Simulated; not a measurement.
# I2O4Sr2Bi2, a composed functional: a self-consistent calculation at fixed positions

Program: an electronic-structure code (development build), plane waves with its own PAW datasets. The cell is strained, with displaced atoms. It was generated, and needn't be a real material.

## Input

Lengths are in Å, energies in eV and positions fractional. Keys for the starting density, mixing and convergence are left out.

```yaml
crystal:
  lattice:
    - [5.713457, 0.007771, 0.020547]
    - [2.847773, -6.598808, 0.001101]
    - [-0.020071, -0.007775, -5.539879]
  atoms:
    - { symbol: I, position: [0.740382, 0.558313, 0.719776] }
    - { symbol: I, position: [0.298352, 0.438992, 0.313375] }
    - { symbol: O, position: [0.220553, 0.989362, 0.029059] }
    - { symbol: O, position: [0.802443, 0.973996, 0.504522] }
    - { symbol: O, position: [0.743362, 0.989448, 0.027865] }
    - { symbol: O, position: [0.232779, 0.954911, 0.466179] }
    - { symbol: Sr, position: [0.343352, 0.197902, 0.784762] }
    - { symbol: Sr, position: [0.604372, 0.824088, 0.233523] }
    - { symbol: Bi, position: [0.071104, 0.873281, 0.751894] }
    - { symbol: Bi, position: [0.910851, 0.153287, 0.271687] }
kpoints:
  mp_grid: { grid: [4, 3, 3], shift: [0.5, 0.0, 0.0] }
magnetization:
  spin_polarized: false
scf:
  occupations: { method: gaussian, width: 0.0685 }
  lower_state_search: "off"
hamiltonian:
  pseudopotentials: { kind: paw }
  xc: { exchange: rpbe, correlation: pbe }
basis:
  ecutwfc: 420
```

## Result

- Free energy: -49250.5250 eV per cell, -4925.0525 eV per atom (its zero depends on the PAW datasets)
- Energy extrapolated to zero smearing: -49250.5250 eV per cell
- Valence electrons: 108
- k-points at the start of the run: 18
- Spin: not polarised

Electrons near each atom are the smooth valence density's integral over a sphere (radii in Å: I 1.40, O 0.95, Sr 1.40, Bi 1.40). The spheres may overlap, only waves up to 11 Å⁻¹ are summed, and the values aren't ionic charges.

| Atom | Electrons |
|---|---|
| I 1 | 15.20 |
| I 2 | 15.22 |
| O 3 | 5.80 |
| O 4 | 5.83 |
| O 5 | 5.76 |
| O 6 | 5.80 |
| Sr 7 | 8.12 |
| Sr 8 | 8.46 |
| Bi 9 | 13.25 |
| Bi 10 | 13.00 |

Long-wave Fourier components of the smooth valence density, as its integral over the cell times exp(-iG·r), in electrons:

| h k l | d, Å | Re | Im |
|---|---|---|---|
| 0 1 0 | 6.603 | 17.0 | 1.42 |
| 0 0 1 | 5.540 | -7.37 | -2.29 |
| 1 0 0 | 5.249 | 8.52 | -0.02 |
| 1 1 0 | 5.238 | 6.32 | -0.76 |
| 0 1 1 | 4.250 | -5.71 | -3.20 |
| 0 1 -1 | 4.238 | 20.1 | 3.07 |
| 1 0 -1 | 3.825 | 3.91 | -3.61 |
| 1 1 -1 | 3.817 | -14.0 | 1.02 |
| 1 1 1 | 3.796 | 6.27 | -5.27 |
| 1 0 1 | 3.796 | -8.11 | 5.58 |
| 1 -1 0 | 3.491 | 21.6 | -0.55 |
| 1 2 0 | 3.482 | 20.8 | -0.58 |
| 0 2 0 | 3.301 | 23.6 | 7.36 |
| 1 -1 -1 | 2.963 | -41.6 | -4.64 |

This state isn't known to be the ground state.
